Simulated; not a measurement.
# W2C2, a composed functional: a self-consistent calculation at fixed positions

Program: an electronic-structure code (development build), plane waves with its own PAW datasets. The cell is strained, with displaced atoms. It was generated, and needn't be a real material.

## Input

Lengths are in Å, energies in eV and positions fractional. Keys for the starting density, mixing and convergence are left out.

```yaml
crystal:
  lattice:
    - [2.876988, -0.001621, 0.00146]
    - [-1.438473, 2.480902, 2.8034]
    - [1.441322, -2.493791, 2.816302]
  atoms:
    - { symbol: W, position: [0.976903, 0.99397, 0.958014] }
    - { symbol: W, position: [0.999416, 0.493685, 0.533927] }
    - { symbol: C, position: [0.665545, 0.42755, 0.094258] }
    - { symbol: C, position: [0.666052, 0.863035, 0.568204] }
kpoints:
  mp_grid: { grid: [5, 3, 3], shift: [0, 0, 0] }
magnetization:
  spin_polarized: false
scf:
  occupations: { method: cold, width: 0.0694 }
hamiltonian:
  pseudopotentials: { kind: paw }
  xc:
    exchange: pbe
    correlation: pbe
    exx: { coeff: 0.185, omega: 0.233 }
basis:
  ecutwfc: 420
```

## Result

The hybrid ran on the mesh above. Its free energy and density were then corrected to a 7×5×5 mesh, by adding the change that a PBE run showed between the two meshes.

- Free energy: -21271.8510 eV per cell, -5317.9628 eV per atom (its zero depends on the PAW datasets)
- Valence electrons: 36
- k-points at the start of the run: 23
- Spin: not polarised

Electrons near each atom are the smooth valence density's integral over a sphere (radii in Å: W 1.40, C 1.06). The spheres may overlap, only waves up to 11 Å⁻¹ are summed, and the values aren't ionic charges.

| Atom | Electrons |
|---|---|
| W 1 | 13.13 |
| W 2 | 13.35 |
| C 3 | 4.12 |
| C 4 | 4.30 |

Long-wave Fourier components of the smooth valence density, as its integral over the cell times exp(-iG·r), in electrons:

| h k l | d, Å | Re | Im |
|---|---|---|---|
| 0 0 1 | 3.733 | -0.32 | 3.89 |
| 0 1 0 | 3.716 | -0.71 | 0.91 |
| 0 1 1 | 2.810 | 8.92 | 0.19 |
| 1 0 1 | 2.562 | -0.06 | 3.66 |
| 1 -1 0 | 2.560 | 0.78 | 0.76 |
| 1 -1 1 | 2.491 | 8.59 | -2.28 |
| 1 0 0 | 2.489 | 9.48 | 4.05 |
| 0 1 -1 | 2.486 | 9.62 | -3.23 |
| 1 0 2 | 1.867 | 6.55 | 2.49 |
| 0 0 2 | 1.866 | 6.94 | -1.44 |
| 1 -1 -1 | 1.865 | 7.26 | -1.80 |
| 1 1 1 | 1.862 | 7.47 | -0.67 |
| 1 -2 0 | 1.861 | 7.88 | 1.29 |
| 0 2 0 | 1.858 | 6.97 | 2.34 |

This state isn't known to be the ground state.
